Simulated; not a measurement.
# O6La2V2, r2SCAN +U: a self-consistent calculation at fixed positions

Program: an electronic-structure code (development build), plane waves with its own PAW datasets. The cell matches entry 4124856 of the Crystallography Open Database, at 1.011 times its volume per atom.

## Input

Lengths are in Å, energies in eV and positions fractional. Keys for the starting density, mixing and convergence are left out.

```yaml
crystal:
  lattice:
    - [3.92470186, 3.92470186, 0.0]
    - [0.0, 3.92470186, 3.92470186]
    - [3.92470186, 0.0, 3.92470186]
  atoms:
    - { symbol: O, position: [0.0, 0.5, 0.5] }
    - { symbol: O, position: [0.5, 0.0, 0.0] }
    - { symbol: O, position: [0.0, 0.5, 0.0] }
    - { symbol: O, position: [0.5, 0.0, 0.5] }
    - { symbol: O, position: [0.0, 0.0, 0.5] }
    - { symbol: O, position: [0.5, 0.5, 0.0] }
    - { symbol: La, position: [0.0, 0.0, 0.0] }
    - { symbol: La, position: [0.5, 0.5, 0.5] }
    - { symbol: V, position: [0.25, 0.25, 0.25] }
    - { symbol: V, position: [0.75, 0.75, 0.75] }
kpoints:
  mp_grid: { grid: [4, 4, 4], shift: [0.0, 0.0, 0.0] }
magnetization:
  spin_polarized: true
scf:
  occupations: { method: methfessel_paxton, width: 0.0468 }
hamiltonian:
  pseudopotentials: { kind: paw }
  xc: r2scan
  hubbard:
    projectors: all-electron-ortho-atomic
    sites: [{ species: V, l: d, u: 7.14, j: 0.81 }]
basis:
  ecutwfc: 500
```

## Result

- Free energy: -21784.9943 eV per cell, -2178.4994 eV per atom (its zero depends on the PAW datasets)
- Energy extrapolated to zero smearing: -21784.9943 eV per cell
- Valence electrons: 84
- k-points at the start of the run: 36 (the crystal's symmetry wasn't imposed)
- Spin: collinear
- Total spin moment of the cell: about 0.0 μB

Electrons near each atom are the smooth valence density's integral over a sphere (radii in Å: O 0.95, La 1.40, V 1.40). The spheres may overlap, only waves up to 11 Å⁻¹ are summed, and the values aren't ionic charges. The spin moments are the program's own, from other spheres that don't overlap.

| Atom | Electrons | Spin moment, μB |
|---|---|---|
| O 1 | 5.81 | 0.00 |
| O 2 | 5.81 | 0.00 |
| O 3 | 5.81 | 0.00 |
| O 4 | 5.81 | 0.00 |
| O 5 | 5.81 | 0.00 |
| O 6 | 5.81 | 0.00 |
| La 7 | 8.05 | 0.00 |
| La 8 | 8.05 | 0.00 |
| V 9 | 13.13 | 1.50 |
| V 10 | 13.13 | -1.50 |

Long-wave Fourier components of the smooth valence density, as the integral over the cell of the density times exp(-iG·r), in electrons:

| h k l | d, Å | Re | Im |
|---|---|---|---|
| 0 1 1 | 3.925 | -18.1 | 0.00 |
| 1 0 1 | 3.925 | -18.1 | 0.00 |
| 1 1 0 | 3.925 | -18.1 | 0.00 |
| 0 1 -1 | 2.775 | 13.8 | 0.00 |
| 1 0 -1 | 2.775 | 13.7 | 0.00 |
| 1 1 2 | 2.775 | 13.7 | 0.00 |
| 1 2 1 | 2.775 | 13.7 | 0.00 |
| 1 -1 0 | 2.775 | 13.7 | 0.00 |
| 2 1 1 | 2.775 | 13.7 | 0.00 |
| 0 1 2 | 2.367 | 0.00 | -0.10 |
| 0 2 1 | 2.367 | 0.00 | 0.10 |
| 1 0 2 | 2.367 | 0.00 | -0.05 |
| 1 1 -1 | 2.367 | 0.00 | 0.05 |
| 1 2 0 | 2.367 | 0.00 | 0.05 |

This state isn't known to be the ground state.
